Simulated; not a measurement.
# Sb6Be6Na6, PBE: a self-consistent calculation at fixed positions

Program: an electronic-structure code (development build), plane waves with its own PAW datasets. The cell is a slab in vacuum. It was generated, and needn't be a real material.

## Input

Lengths are in Å, energies in eV and positions fractional. Keys for the starting density, mixing and convergence are left out.

```yaml
crystal:
  lattice:
    - [4.316689, 0.0, 0.0]
    - [-0.246517, -9.035638, 0.0]
    - [0.0, 0.0, 19.787754]
  atoms:
    - { symbol: Sb, position: [0.294148, 0.263968, 0.018166] }
    - { symbol: Sb, position: [0.763152, 0.200511, 0.205425] }
    - { symbol: Sb, position: [0.175313, 0.170724, 0.392159] }
    - { symbol: Sb, position: [0.227629, 0.705799, 0.159757] }
    - { symbol: Sb, position: [0.678175, 0.707459, 0.328326] }
    - { symbol: Sb, position: [0.174553, 0.645962, 0.506992] }
    - { symbol: Be, position: [0.29011, 0.748825, 0.048251] }
    - { symbol: Be, position: [0.70963, 0.701615, 0.221278] }
    - { symbol: Be, position: [0.137566, 0.698926, 0.386968] }
    - { symbol: Be, position: [0.22764, 0.225298, 0.142299] }
    - { symbol: Be, position: [0.684351, 0.190532, 0.328281] }
    - { symbol: Be, position: [0.209465, 0.14689, 0.504347] }
    - { symbol: Na, position: [0.788047, 0.985344, 0.075036] }
    - { symbol: Na, position: [0.196874, 0.944475, 0.270316] }
    - { symbol: Na, position: [0.725963, 0.926179, 0.43961] }
    - { symbol: Na, position: [0.691151, 0.488165, 0.087755] }
    - { symbol: Na, position: [0.134951, 0.454494, 0.266474] }
    - { symbol: Na, position: [0.78595, 0.444999, 0.451406] }
kpoints:
  mp_grid: { grid: [4, 2, 1], shift: [0.5, 0.5, 0.0] }
magnetization:
  spin_polarized: false
scf:
  occupations: { method: fermi_dirac }
  lower_state_search: "off"
hamiltonian:
  pseudopotentials: { kind: paw }
  xc: pbe
basis:
  ecutwfc: 420
```

## Result

- Free energy: -48375.7167 eV per cell, -2687.5398 eV per atom (its zero depends on the PAW datasets)
- Energy extrapolated to zero smearing: -48375.5911 eV per cell
- Valence electrons: 156
- k-points at the start of the run: 4
- Spin: not polarised

Electrons near each atom are the smooth valence density's integral over a sphere (radii in Å: Sb 1.40, Be 1.31, Na 1.40). The spheres may overlap, only waves up to 11 Å⁻¹ are summed, and the values aren't ionic charges.

| Atom | Electrons |
|---|---|
| Sb 1 | 12.98 |
| Sb 2 | 13.23 |
| Sb 3 | 13.31 |
| Sb 4 | 13.32 |
| Sb 5 | 13.41 |
| Sb 6 | 13.04 |
| Be 7 | 1.44 |
| Be 8 | 2.02 |
| Be 9 | 1.83 |
| Be 10 | 1.68 |
| Be 11 | 1.65 |
| Be 12 | 1.41 |
| Na 13 | 8.20 |
| Na 14 | 8.28 |
| Na 15 | 8.27 |
| Na 16 | 8.26 |
| Na 17 | 8.26 |
| Na 18 | 8.32 |

Long-wave Fourier components of the smooth valence density, as its integral over the cell times exp(-iG·r), in electrons:

| h k l | d, Å | Re | Im |
|---|---|---|---|
| 0 0 1 | 19.788 | -10.7 | -89.2 |
| 0 0 2 | 9.894 | 10.9 | 0.75 |
| 0 1 0 | 9.036 | -6.06 | 0.48 |
| 0 1 1 | 8.219 | 5.02 | -18.8 |
| 0 1 -1 | 8.219 | 0.67 | -15.7 |
| 0 1 2 | 6.672 | -4.67 | 0.41 |
| 0 1 -2 | 6.672 | -8.49 | -13.4 |
| 0 0 3 | 6.596 | -7.23 | -22.5 |
| 0 1 3 | 5.327 | 4.35 | -18.9 |
| 0 1 -3 | 5.327 | 15.4 | -11.1 |
| 0 0 4 | 4.947 | 13.9 | 0.67 |
| 0 2 0 | 4.518 | -17.6 | -18.8 |
| 0 2 1 | 4.404 | -15.4 | 22.2 |
| 0 2 -1 | 4.404 | 5.10 | -0.92 |

This state isn't known to be the ground state.
